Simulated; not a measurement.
# Tm2NO3Mn, PBE +U: a self-consistent calculation at fixed positions

Program: an electronic-structure code (development build), plane waves with its own PAW datasets. The cell is a known structure type with other elements put in, at an estimated volume. It was generated, and needn't be a real material.

## Input

Lengths are in Å, energies in eV and positions fractional. Keys for the starting density, mixing and convergence are left out.

```yaml
crystal:
  lattice:
    - [0.0, 3.58123779, 0.0]
    - [3.58123779, 0.0, 0.0]
    - [1.79061839, 1.79061839, -6.05642538]
  atoms:
    - { symbol: Tm, position: [0.6517, 0.6517, 0.6966] }
    - { symbol: "N", position: [0.17, 0.17, 0.66] }
    - { symbol: O, position: [0.5086, 0.0086, 0.9828] }
    - { symbol: O, position: [0.0086, 0.5086, 0.9828] }
    - { symbol: Mn, position: [0.0, 0.0, 0.0] }
    - { symbol: O, position: [0.8335, 0.8335, 0.333] }
    - { symbol: Tm, position: [0.3649, 0.3649, 0.2702] }
kpoints:
  mp_grid: { grid: [5, 5, 3], shift: [0.5, 0.5, 0.5] }
magnetization:
  spin_polarized: true
scf:
  occupations: { method: fermi_dirac, width: 0.0215 }
hamiltonian:
  pseudopotentials: { kind: paw }
  xc: pbe
  hubbard:
    projectors: atomic
    sites:
      - { species: Mn, l: d, u: 7.61, j: 0.46 }
      - { species: Tm, l: f, u: 6.44, j: 0.53 }
basis:
  ecutwfc: 420
```

## Result

- Free energy: -31809.0279 eV per cell, -4544.1468 eV per atom (its zero depends on the PAW datasets)
- Energy extrapolated to zero smearing: -31809.0220 eV per cell
- Valence electrons: 84
- k-points at the start of the run: 38 (the crystal's symmetry wasn't imposed)
- Spin: collinear
- Total spin moment of the cell: about 0.0 μB

Electrons near each atom are the smooth valence density's integral over a sphere (radii in Å: Tm 1.40, N 1.02, O 0.95, Mn 1.40). The spheres may overlap, only waves up to 11 Å⁻¹ are summed, and the values aren't ionic charges. The spin moments are the program's own, from other spheres that don't overlap.

| Atom | Electrons | Spin moment, μB |
|---|---|---|
| Tm 1 | 20.79 | -1.94 |
| N 2 | 4.82 | -0.13 |
| O 3 | 5.92 | -0.02 |
| O 4 | 5.92 | -0.02 |
| Mn 5 | 16.68 | 3.15 |
| O 6 | 5.71 | 0.00 |
| Tm 7 | 20.81 | -1.69 |

Long-wave Fourier components of the smooth valence density, as its integral over the cell times exp(-iG·r), in electrons:

| h k l | d, Å | Re | Im |
|---|---|---|---|
| 0 0 1 | 6.056 | 9.94 | -0.66 |
| 0 1 0 | 3.434 | -5.49 | 1.82 |
| 1 0 0 | 3.434 | -5.49 | 1.82 |
| 0 1 1 | 3.434 | -5.49 | -1.82 |
| 1 0 1 | 3.434 | -5.49 | -1.82 |
| 0 0 2 | 3.028 | -12.1 | -3.25 |
| 0 1 -1 | 2.679 | 28.3 | -3.92 |
| 1 0 -1 | 2.679 | 28.3 | -3.92 |
| 0 1 2 | 2.679 | 28.3 | 3.92 |
| 1 0 2 | 2.679 | 28.3 | 3.92 |
| 1 -1 0 | 2.532 | 36.2 | 0.00 |
| 1 1 1 | 2.532 | 36.2 | 0.00 |
| 1 1 0 | 2.336 | -7.96 | 2.52 |
| 1 -1 1 | 2.336 | -7.97 | -2.49 |

This state isn't known to be the ground state. An open f shell has many self-consistent states, and a run often ends in a higher one.
